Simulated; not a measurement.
# Ge, PBEsol: a self-consistent calculation at fixed positions

Program: an electronic-structure code (development build), plane waves with its own PAW datasets. The system is an isolated atom, molecule or cluster in a periodic box.

## Input

Lengths are in Å, energies in eV and positions fractional. Keys for the starting density, mixing and convergence are left out.

```yaml
crystal:
  lattice:
    - [9.520473, 0.0, 0.0]
    - [0.0, 10.42895, 0.0]
    - [0.0, 0.0, 10.545755]
  atoms:
    - { symbol: Ge, position: [0.264513, 0.037955, 0.37672] }
kpoints:
  mp_grid: { grid: [1, 1, 1], shift: [0.0, 0.0, 0.0] }
magnetization:
  spin_polarized: false
scf:
  occupations: { method: gaussian, width: 0.0943 }
  lower_state_search: "off"
hamiltonian:
  pseudopotentials: { kind: paw }
  xc: pbesol
basis:
  ecutwfc: 420
```

## Result

- Free energy: -4248.7175 eV per cell, -4248.7175 eV per atom (its zero depends on the PAW datasets)
- Energy extrapolated to zero smearing: -4248.6448 eV per cell
- Valence electrons: 14
- k-points at the start of the run: 1
- Spin: not polarised

Electrons near each atom are the smooth valence density's integral over a sphere (radii in Å: Ge 1.40). The spheres may overlap, only waves up to 11 Å⁻¹ are summed, and the values aren't ionic charges.

| Atom | Electrons |
|---|---|
| Ge 1 | 12.31 |

Long-wave Fourier components of the smooth valence density, as its integral over the cell times exp(-iG·r), in electrons:

| h k l | d, Å | Re | Im |
|---|---|---|---|
| 0 0 1 | 10.546 | -9.59 | -9.38 |
| 0 1 0 | 10.429 | 13.0 | -3.16 |
| 1 0 0 | 9.521 | -1.21 | -13.2 |
| 0 1 1 | 7.415 | -11.1 | -6.58 |
| 0 1 -1 | 7.415 | -6.82 | 10.9 |
| 1 0 1 | 7.067 | -8.07 | 9.91 |
| 1 0 -1 | 7.067 | 9.73 | 8.28 |
| 1 1 0 | 7.031 | -4.14 | -12.1 |
| 1 -1 0 | 7.031 | 1.88 | -12.6 |
| 1 1 1 | 5.850 | -5.30 | 11.1 |
| 1 1 -1 | 5.850 | 11.0 | 5.54 |
| 1 -1 1 | 5.850 | -9.82 | 7.44 |
| 1 -1 -1 | 5.850 | 7.23 | 9.97 |
| 0 0 2 | 5.273 | 0.26 | 12.0 |

This state isn't known to be the ground state.
